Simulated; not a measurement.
# Ca2In4P4, a composed functional: a self-consistent calculation at fixed positions

Program: an electronic-structure code (development build), plane waves with its own PAW datasets. The cell matches entry 2017323 of the Crystallography Open Database, at 1.024 times its volume per atom.

## Input

Lengths are in Å, energies in eV and positions fractional. Keys for the starting density, mixing and convergence are left out.

```yaml
crystal:
  lattice:
    - [2.026726, 3.510388, 0.0]
    - [-2.026726, 3.510388, 0.0]
    - [0.0, 0.0, 17.544127]
  atoms:
    - { symbol: Ca, position: [0.0, 0.0, 0.5] }
    - { symbol: Ca, position: [0.0, 0.0, 0.0] }
    - { symbol: In, position: [0.6667, 0.6666, 0.32934] }
    - { symbol: In, position: [0.3334, 0.3333, 0.82934] }
    - { symbol: In, position: [0.6667, 0.6666, 0.17066] }
    - { symbol: In, position: [0.3333, 0.3333, 0.67066] }
    - { symbol: P, position: [0.3333, 0.3334, 0.39679] }
    - { symbol: P, position: [0.6666, 0.6667, 0.89679] }
    - { symbol: P, position: [0.3333, 0.3334, 0.10321] }
    - { symbol: P, position: [0.6667, 0.6667, 0.60321] }
kpoints:
  mp_grid: { grid: [5, 5, 1], shift: [0.0, 0.0, 0.0] }
magnetization:
  spin_polarized: false
scf:
  occupations: { method: cold, width: 0.0814 }
  lower_state_search: "off"
hamiltonian:
  pseudopotentials: { kind: paw }
  xc: { exchange: b88, correlation: pbe }
basis:
  ecutwfc: 420
```

## Result

- Free energy: -29153.5699 eV per cell, -2915.3570 eV per atom (its zero depends on the PAW datasets)
- Energy extrapolated to zero smearing: -29153.5699 eV per cell
- Valence electrons: 92
- k-points at the start of the run: 9
- Spin: not polarised

Electrons near each atom are the smooth valence density's integral over a sphere (radii in Å: Ca 1.40, In 1.40, P 1.39). The spheres may overlap, only waves up to 11 Å⁻¹ are summed, and the values aren't ionic charges.

| Atom | Electrons |
|---|---|
| Ca 1 | 8.44 |
| Ca 2 | 8.44 |
| In 3 | 11.50 |
| In 4 | 11.50 |
| In 5 | 11.50 |
| In 6 | 11.50 |
| P 7 | 4.55 |
| P 8 | 4.55 |
| P 9 | 4.55 |
| P 10 | 4.55 |

Long-wave Fourier components of the smooth valence density, as its integral over the cell times exp(-iG·r), in electrons:

| h k l | d, Å | Re | Im |
|---|---|---|---|
| 0 0 2 | 8.772 | -3.05 | 0.00 |
| 0 0 4 | 4.386 | -12.3 | 0.00 |
| 0 1 0 | 3.510 | -9.56 | 0.00 |
| 1 1 0 | 3.510 | -9.55 | 0.00 |
| 1 0 0 | 3.510 | -9.55 | 0.00 |
| 0 1 1 | 3.442 | 20.7 | 0.01 |
| 0 1 -1 | 3.442 | -20.7 | -0.01 |
| 1 0 1 | 3.442 | 20.7 | 0.00 |
| 1 0 -1 | 3.442 | -20.7 | 0.01 |
| 1 1 1 | 3.442 | -20.7 | 0.00 |
| 1 1 -1 | 3.442 | 20.7 | 0.01 |
| 0 1 2 | 3.259 | 19.6 | 0.00 |
| 0 1 -2 | 3.259 | 19.6 | 0.00 |
| 1 0 2 | 3.259 | 19.6 | -0.01 |

This state isn't known to be the ground state.
